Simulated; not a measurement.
# Mn2S2C, a composed functional: a self-consistent calculation at fixed positions

Program: an electronic-structure code (development build), plane waves with its own PAW datasets. The cell is a known structure type with other elements put in, at an estimated volume. It was generated, and needn't be a real material.

## Input

Lengths are in Å, energies in eV and positions fractional. Keys for the starting density, mixing and convergence are left out.

```yaml
crystal:
  lattice:
    - [1.582947, 2.741737, 0.0]
    - [-1.582947, 2.741737, 0.0]
    - [0.0, -1.827825, 8.208047]
  atoms:
    - { symbol: Mn, position: [0.374, 0.374, 0.122], spin: 4.5 }
    - { symbol: Mn, position: [0.626, 0.626, 0.878], spin: -4.5 }
    - { symbol: S, position: [0.23, 0.23, 0.69] }
    - { symbol: S, position: [0.77, 0.77, 0.31] }
    - { symbol: C, position: [0.0, 0.0, 0.0] }
kpoints:
  mp_grid: { grid: [7, 7, 3], shift: [0, 0, 0] }
magnetization:
  spin_polarized: true
scf:
  occupations: { method: gaussian, width: 0.0517 }
hamiltonian:
  pseudopotentials: { kind: paw }
  xc:
    exchange: pbe
    correlation: pbe
    exx: [{ coeff: 0.191, omega: 1.088 }, { coeff: 0.125 }]
basis:
  ecutwfc: 420
```

## Result

- Free energy: -9852.8066 eV per cell, -1970.5613 eV per atom (its zero depends on the PAW datasets)
- Energy extrapolated to zero smearing: -9852.8066 eV per cell
- Valence electrons: 46
- k-points at the start of the run: 44
- Spin: collinear
- Total spin moment of the cell: about 0.0 μB

Electrons near each atom are the smooth valence density's integral over a sphere (radii in Å: Mn 1.40, S 1.32, C 1.06). The spheres may overlap, only waves up to 11 Å⁻¹ are summed, and the values aren't ionic charges. The spin moments are the program's own, from other spheres that don't overlap.

| Atom | Electrons | Spin moment, μB |
|---|---|---|
| Mn 1 | 14.96 | 2.64 |
| Mn 2 | 14.96 | -2.64 |
| S 3 | 5.27 | 0.15 |
| S 4 | 5.27 | -0.15 |
| C 5 | 3.91 | 0.00 |

Long-wave Fourier components of the smooth valence density, as its integral over the cell times exp(-iG·r), in electrons:

| h k l | d, Å | Re | Im |
|---|---|---|---|
| 0 0 1 | 8.208 | 20.1 | 0.00 |
| 0 0 2 | 4.104 | -1.69 | 0.00 |
| 0 0 3 | 2.736 | -6.98 | 0.00 |
| 0 1 0 | 2.725 | -11.0 | 0.00 |
| 1 1 -1 | 2.725 | -11.0 | 0.00 |
| 1 0 0 | 2.725 | -11.0 | 0.00 |
| 0 1 -1 | 2.676 | -2.17 | 0.00 |
| 1 0 -1 | 2.676 | -2.17 | 0.00 |
| 1 1 0 | 2.676 | -2.17 | 0.00 |
| 0 1 1 | 2.505 | -13.2 | 0.00 |
| 1 0 1 | 2.505 | -13.2 | 0.00 |
| 1 1 -2 | 2.505 | -13.2 | 0.00 |
| 0 1 -2 | 2.396 | 15.6 | 0.00 |
| 1 0 -2 | 2.396 | 15.6 | 0.00 |

This state isn't known to be the ground state.
